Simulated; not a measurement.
# B4P2Fe10, PBE: a self-consistent calculation at fixed positions

Program: an electronic-structure code (development build), plane waves with its own PAW datasets. The cell is strained, with displaced atoms. It was generated, and needn't be a real material.

## Input

Lengths are in Å, energies in eV and positions fractional. Keys for the starting density, mixing and convergence are left out.

```yaml
crystal:
  lattice:
    - [0.010946, 5.757221, 0.036742]
    - [5.431591, 0.010946, -0.127448]
    - [2.84137, 2.84946, -5.043847]
  atoms:
    - { symbol: B, position: [0.883232, 0.358861, 0.015917] }
    - { symbol: B, position: [0.396807, 0.105404, 0.002814] }
    - { symbol: B, position: [0.118446, 0.612067, 0.011915] }
    - { symbol: B, position: [0.625195, 0.85665, 0.007965] }
    - { symbol: P, position: [0.256847, 0.260878, 0.491721] }
    - { symbol: P, position: [0.763185, 0.755776, 0.495162] }
    - { symbol: Fe, position: [0.994332, 0.005239, 0.988235] }
    - { symbol: Fe, position: [0.490409, 0.519416, 0.006723] }
    - { symbol: Fe, position: [0.813689, 0.305365, 0.724421] }
    - { symbol: Fe, position: [0.288422, 0.469852, 0.735282] }
    - { symbol: Fe, position: [0.470683, 0.969881, 0.726353] }
    - { symbol: Fe, position: [0.967686, 0.814475, 0.717505] }
    - { symbol: Fe, position: [0.692185, 0.543016, 0.296118] }
    - { symbol: Fe, position: [0.204501, 0.688741, 0.268885] }
    - { symbol: Fe, position: [0.035496, 0.184356, 0.282885] }
    - { symbol: Fe, position: [0.552711, 0.03305, 0.265454] }
kpoints:
  mp_grid: { grid: [4, 4, 4], shift: [0.0, 0.0, 0.5] }
magnetization:
  spin_polarized: false
scf:
  occupations: { method: fermi_dirac }
  lower_state_search: "off"
hamiltonian:
  pseudopotentials: { kind: paw }
  xc: pbe
basis:
  ecutwfc: 420
```

## Result

- Free energy: -46943.5590 eV per cell, -2933.9724 eV per atom (its zero depends on the PAW datasets)
- Energy extrapolated to zero smearing: -46943.1416 eV per cell
- Valence electrons: 182
- k-points at the start of the run: 32
- Spin: not polarised

Electrons near each atom are the smooth valence density's integral over a sphere (radii in Å: B 1.15, P 1.39, Fe 1.40). The spheres may overlap, only waves up to 11 Å⁻¹ are summed, and the values aren't ionic charges.

| Atom | Electrons |
|---|---|
| B 1 | 3.20 |
| B 2 | 3.13 |
| B 3 | 3.20 |
| B 4 | 3.34 |
| P 5 | 5.32 |
| P 6 | 5.35 |
| Fe 7 | 16.58 |
| Fe 8 | 16.56 |
| Fe 9 | 16.26 |
| Fe 10 | 16.19 |
| Fe 11 | 16.24 |
| Fe 12 | 16.26 |
| Fe 13 | 16.29 |
| Fe 14 | 16.48 |
| Fe 15 | 16.38 |
| Fe 16 | 16.33 |

Long-wave Fourier components of the smooth valence density, as its integral over the cell times exp(-iG·r), in electrons:

| h k l | d, Å | Re | Im |
|---|---|---|---|
| 1 0 0 | 5.017 | 1.55 | 0.55 |
| 0 0 1 | 4.994 | 11.9 | -0.05 |
| 1 0 1 | 4.959 | -0.87 | 0.89 |
| 0 1 1 | 4.867 | 2.59 | 2.40 |
| 0 1 0 | 4.676 | 1.32 | 2.03 |
| 1 1 1 | 3.958 | 3.87 | 0.33 |
| 1 -1 0 | 3.940 | 3.62 | 8.46 |
| 1 -1 -1 | 3.161 | 16.1 | 6.30 |
| 1 1 2 | 3.141 | 25.0 | -1.72 |
| 1 1 0 | 3.064 | 19.6 | 0.63 |
| 1 -1 1 | 3.030 | 18.2 | 3.08 |
| 0 1 2 | 2.900 | -0.18 | -1.22 |
| 1 0 -1 | 2.899 | -2.65 | -5.78 |
| 2 0 1 | 2.878 | -21.0 | 4.95 |

This state isn't known to be the ground state.
